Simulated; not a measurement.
# Ca2V2N2, PBE with spin-orbit coupling: a self-consistent calculation at fixed positions

Program: an electronic-structure code (development build), plane waves with its own PAW datasets. The cell is a known structure type with other elements put in, at an estimated volume. It was generated, and needn't be a real material.

## Input

Lengths are in Å, energies in eV and positions fractional. Keys for the starting density, mixing and convergence are left out.

```yaml
crystal:
  lattice:
    - [3.635378, 0.0, 0.0]
    - [0.0, 3.635378, 0.0]
    - [0.0, 0.0, 7.11624]
  atoms:
    - { symbol: Ca, position: [0.0, 0.0, 0.25] }
    - { symbol: Ca, position: [0.0, 0.0, 0.75] }
    - { symbol: V, position: [0.5, 0.5, 0.0], spin: 2, spin_axis: [0.0, 0.0, 1.0] }
    - { symbol: V, position: [0.5, 0.5, 0.5], spin: -2, spin_axis: [0.0, 0.0, 1.0] }
    - { symbol: "N", position: [0.0, 0.5, 0.0] }
    - { symbol: "N", position: [0.5, 0.0, 0.5] }
kpoints:
  mp_grid: { grid: [5, 5, 3], shift: [0.0, 0.0, 0.5] }
magnetization:
  noncollinear: true
  spin_orbit: true
scf:
  occupations: { method: methfessel_paxton, width: 0.0203 }
hamiltonian:
  pseudopotentials: { kind: paw_fr }
  xc: pbe
basis:
  ecutwfc: 420
```

## Result

- Free energy: -10229.4328 eV per cell, -1704.9055 eV per atom (its zero depends on the PAW datasets)
- Energy extrapolated to zero smearing: -10229.4328 eV per cell
- Valence electrons: 56
- k-points at the start of the run: 12
- Spin: spinor wavefunctions
- Total spin moment of the cell: about (0.0, 0.0, 0.0) μB

Electrons near each atom are the smooth valence density's integral over a sphere (radii in Å: Ca 1.40, V 1.40, N 1.02). The spheres may overlap, only waves up to 11 Å⁻¹ are summed, and the values aren't ionic charges. The spin moments are the program's own, under a smooth weight round each atom that overlaps its neighbours', so an atom can show some of a neighbour's spin and they needn't add up to the total.

| Atom | Electrons | Spin moment (x, y, z), μB |
|---|---|---|
| Ca 1 | 8.63 | 0.00, 0.00, 0.00 |
| Ca 2 | 8.63 | 0.00, 0.00, 0.00 |
| V 3 | 12.93 | 0.00, 0.00, 1.52 |
| V 4 | 12.93 | 0.00, 0.00, -1.52 |
| N 5 | 5.05 | 0.00, 0.00, 0.11 |
| N 6 | 5.05 | 0.00, 0.00, -0.11 |

Long-wave Fourier components of the smooth valence density, as its integral over the cell times exp(-iG·r), in electrons:

| h k l | d, Å | Re | Im |
|---|---|---|---|
| 0 1 0 | 3.635 | -5.78 | 0.00 |
| 1 0 0 | 3.635 | -5.78 | 0.00 |
| 0 0 2 | 3.558 | 13.5 | 0.00 |
| 0 1 1 | 3.237 | -7.30 | 0.00 |
| 0 1 -1 | 3.237 | -7.30 | 0.00 |
| 1 0 1 | 3.237 | 7.30 | 0.00 |
| 1 0 -1 | 3.237 | 7.30 | 0.00 |
| 1 1 0 | 2.571 | 18.5 | 0.00 |
| 1 -1 0 | 2.571 | 18.5 | 0.00 |
| 0 1 2 | 2.543 | -24.2 | 0.00 |
| 0 1 -2 | 2.543 | -24.2 | 0.00 |
| 1 0 2 | 2.543 | -24.2 | 0.00 |
| 1 0 -2 | 2.543 | -24.2 | 0.00 |
| 1 1 2 | 2.084 | -0.17 | 0.00 |

This state isn't known to be the ground state.
